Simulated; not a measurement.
# S2Si2Co2, a composed functional: a self-consistent calculation at fixed positions

Program: an electronic-structure code (development build), plane waves with its own PAW datasets. The cell is a known structure type with other elements put in, at an estimated volume. It was generated, and needn't be a real material.

## Input

Lengths are in Å, energies in eV and positions fractional. Keys for the starting density, mixing and convergence are left out.

```yaml
crystal:
  lattice:
    - [3.35465718, 0.0, 0.0]
    - [0.0, 3.35465718, 0.0]
    - [0.0, 0.0, 7.62465235]
  atoms:
    - { symbol: S, position: [0.0, 0.5, 0.622] }
    - { symbol: S, position: [0.5, 0.0, 0.378] }
    - { symbol: Si, position: [0.0, 0.0, 0.0] }
    - { symbol: Si, position: [0.5, 0.5, 0.0] }
    - { symbol: Co, position: [0.0, 0.5, 0.2725], spin: 3.0 }
    - { symbol: Co, position: [0.5, 0.0, 0.7275], spin: -3.0 }
kpoints:
  mp_grid: { grid: [5, 5, 3], shift: [0, 0, 0] }
magnetization:
  spin_polarized: true
scf:
  occupations: { method: gaussian, width: 0.1437 }
hamiltonian:
  pseudopotentials: { kind: paw }
  xc:
    exchange: pbe
    correlation: pbe
    exx: [{ coeff: 0.312, omega: 1.164 }, { coeff: 0.122 }]
basis:
  ecutwfc: 420
```

## Result

- Free energy: -13325.0702 eV per cell, -2220.8450 eV per atom (its zero depends on the PAW datasets)
- Energy extrapolated to zero smearing: -13325.0668 eV per cell
- Valence electrons: 54
- k-points at the start of the run: 12
- Spin: collinear
- Total spin moment of the cell: about 4.7 μB

Electrons near each atom are the smooth valence density's integral over a sphere (radii in Å: S 1.32, Si 1.40, Co 1.39). The spheres may overlap, only waves up to 11 Å⁻¹ are summed, and the values aren't ionic charges. The spin moments are the program's own, from other spheres that don't overlap.

| Atom | Electrons | Spin moment, μB |
|---|---|---|
| S 1 | 5.36 | 0.02 |
| S 2 | 5.36 | 0.02 |
| Si 3 | 3.72 | 0.04 |
| Si 4 | 3.75 | 0.00 |
| Co 5 | 16.37 | 2.35 |
| Co 6 | 16.37 | 2.35 |

Long-wave Fourier components of the smooth valence density, as its integral over the cell times exp(-iG·r), in electrons:

| h k l | d, Å | Re | Im |
|---|---|---|---|
| 0 0 1 | 7.625 | -5.59 | 0.00 |
| 0 0 2 | 3.812 | -22.7 | 0.00 |
| 0 1 0 | 3.355 | -0.03 | 0.00 |
| 1 0 0 | 3.355 | -0.03 | 0.00 |
| 0 1 1 | 3.071 | -0.02 | 21.3 |
| 0 1 -1 | 3.071 | -0.02 | -21.3 |
| 1 0 1 | 3.071 | -0.02 | -21.3 |
| 1 0 -1 | 3.071 | -0.02 | 21.3 |
| 0 0 3 | 2.542 | 13.1 | 0.00 |
| 0 1 2 | 2.518 | 0.01 | -2.63 |
| 0 1 -2 | 2.518 | 0.01 | 2.63 |
| 1 0 2 | 2.518 | 0.01 | 2.63 |
| 1 0 -2 | 2.518 | 0.01 | -2.63 |
| 1 1 0 | 2.372 | -24.1 | 0.00 |

This state isn't known to be the ground state.
